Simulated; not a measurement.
# SbPd, PBE +U with spin-orbit coupling: a self-consistent calculation at fixed positions

Program: an electronic-structure code (development build), plane waves with its own PAW datasets. The cell is a known structure type with other elements put in, at an estimated volume. It was generated, and needn't be a real material.

## Input

Lengths are in Å, energies in eV and positions fractional. Keys for the starting density, mixing and convergence are left out.

```yaml
crystal:
  lattice:
    - [0.0, 2.77293402, 2.77293402]
    - [2.77293402, 0.0, 2.77293402]
    - [2.77293402, 2.77293402, 0.0]
  atoms:
    - { symbol: Sb, position: [0.0, 0.0, 0.0] }
    - { symbol: Pd, position: [0.25, 0.25, 0.25], spin: 1, spin_axis: [0.70711, 0.70711, 0.0] }
kpoints:
  mp_grid: { grid: [6, 6, 6], shift: [0.0, 0.0, 0.0] }
magnetization:
  noncollinear: true
  spin_orbit: true
scf:
  occupations: { method: fermi_dirac }
hamiltonian:
  pseudopotentials: { kind: paw_fr }
  xc: pbe
  hubbard:
    projectors: all-electron-ortho-atomic
    sites: [{ species: Pd, l: d, u_eff: 2.35 }]
basis:
  ecutwfc: 420
```

## Result

- Free energy: -13460.3084 eV per cell, -6730.1542 eV per atom (its zero depends on the PAW datasets)
- Energy extrapolated to zero smearing: -13460.2931 eV per cell
- Valence electrons: 33
- k-points at the start of the run: 75
- Spin: spinor wavefunctions, with every site's spin moment under 0.01 μB

Electrons near each atom are the smooth valence density's integral over a sphere (radii in Å: Sb 1.40, Pd 1.40). The spheres may overlap, only waves up to 11 Å⁻¹ are summed, and the values aren't ionic charges.

| Atom | Electrons |
|---|---|
| Sb 1 | 13.55 |
| Pd 2 | 17.90 |

Eigenvalues of the Hubbard occupation matrices (spin and orbital together):

- Pd 2 4d: 0.92 0.92 0.92 0.92 0.92 0.92 0.97 0.97 0.97 0.97

Long-wave Fourier components of the smooth valence density, as its integral over the cell times exp(-iG·r), in electrons:

| h k l | d, Å | Re | Im |
|---|---|---|---|
| 0 0 1 | 3.202 | 9.28 | -12.3 |
| 0 1 0 | 3.202 | 9.28 | -12.3 |
| 1 0 0 | 3.202 | 9.28 | -12.3 |
| 1 1 1 | 3.202 | 9.28 | 12.3 |
| 0 1 1 | 2.773 | -2.63 | 0.00 |
| 1 0 1 | 2.773 | -2.63 | 0.00 |
| 1 1 0 | 2.773 | -2.63 | 0.00 |
| 0 1 -1 | 1.961 | 12.9 | 0.00 |
| 1 0 -1 | 1.961 | 12.9 | 0.00 |
| 1 1 2 | 1.961 | 12.9 | 0.00 |
| 1 2 1 | 1.961 | 12.9 | 0.00 |
| 1 -1 0 | 1.961 | 12.9 | 0.00 |
| 2 1 1 | 1.961 | 12.9 | 0.00 |
| 0 1 2 | 1.672 | 4.60 | 5.36 |

This state isn't known to be the ground state.
